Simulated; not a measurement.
# Rh4, HSE06: a self-consistent calculation at fixed positions

Program: an electronic-structure code (development build), plane waves with its own PAW datasets. The cell is strained, with displaced atoms. It was generated, and needn't be a real material.

## Input

Lengths are in Å, energies in eV and positions fractional. Keys for the starting density, mixing and convergence are left out.

```yaml
crystal:
  lattice:
    - [-1.917557, 0.001503, 1.917903]
    - [1.922637, -3.842859, 1.919977]
    - [1.90964, 3.832869, 1.912993]
  atoms:
    - { symbol: Rh, position: [0.975853, 0.980173, 0.990599] }
    - { symbol: Rh, position: [0.009373, 0.508875, 0.465428] }
    - { symbol: Rh, position: [0.538165, 0.02933, 0.493736] }
    - { symbol: Rh, position: [0.538935, 0.445519, 0.994592] }
kpoints:
  mp_grid: { grid: [4, 3, 3], shift: [0, 0, 0] }
magnetization:
  spin_polarized: false
scf:
  occupations: { method: fermi_dirac }
hamiltonian:
  pseudopotentials: { kind: paw }
  xc: hse06
basis:
  ecutwfc: 420
```

## Result

The hybrid ran on the mesh above. Its free energy and density were then corrected to a 7×4×4 mesh, by adding the change that a PBE run showed between the two meshes.

- Free energy: -25618.0525 eV per cell, -6404.5131 eV per atom (its zero depends on the PAW datasets)
- Valence electrons: 68
- k-points at the start of the run: 19
- Spin: not polarised

Electrons near each atom are the smooth valence density's integral over a sphere (radii in Å: Rh 1.40). The spheres may overlap, only waves up to 11 Å⁻¹ are summed, and the values aren't ionic charges.

| Atom | Electrons |
|---|---|
| Rh 1 | 16.42 |
| Rh 2 | 16.42 |
| Rh 3 | 16.42 |
| Rh 4 | 16.50 |

Long-wave Fourier components of the smooth valence density, as its integral over the cell times exp(-iG·r), in electrons:

| h k l | d, Å | Re | Im |
|---|---|---|---|
| 0 1 0 | 4.435 | 0.49 | -4.61 |
| 0 0 1 | 4.420 | 0.29 | -2.20 |
| 0 1 -1 | 3.838 | 0.43 | -3.62 |
| 1 0 0 | 2.712 | 0.45 | 5.59 |
| 0 1 1 | 2.710 | 0.49 | 1.18 |
| 0 2 -1 | 2.317 | -0.70 | 12.4 |
| 1 -1 0 | 2.314 | -1.35 | -3.81 |
| 1 1 0 | 2.313 | 0.43 | 7.30 |
| 1 0 1 | 2.312 | -0.07 | 0.48 |
| 1 0 -1 | 2.311 | 0.28 | 3.00 |
| 0 1 -2 | 2.310 | 1.00 | -0.45 |
| 0 2 0 | 2.218 | 28.2 | 3.12 |
| 1 -1 1 | 2.216 | 29.4 | -1.86 |
| 1 1 -1 | 2.214 | 29.2 | -3.78 |

This state isn't known to be the ground state.
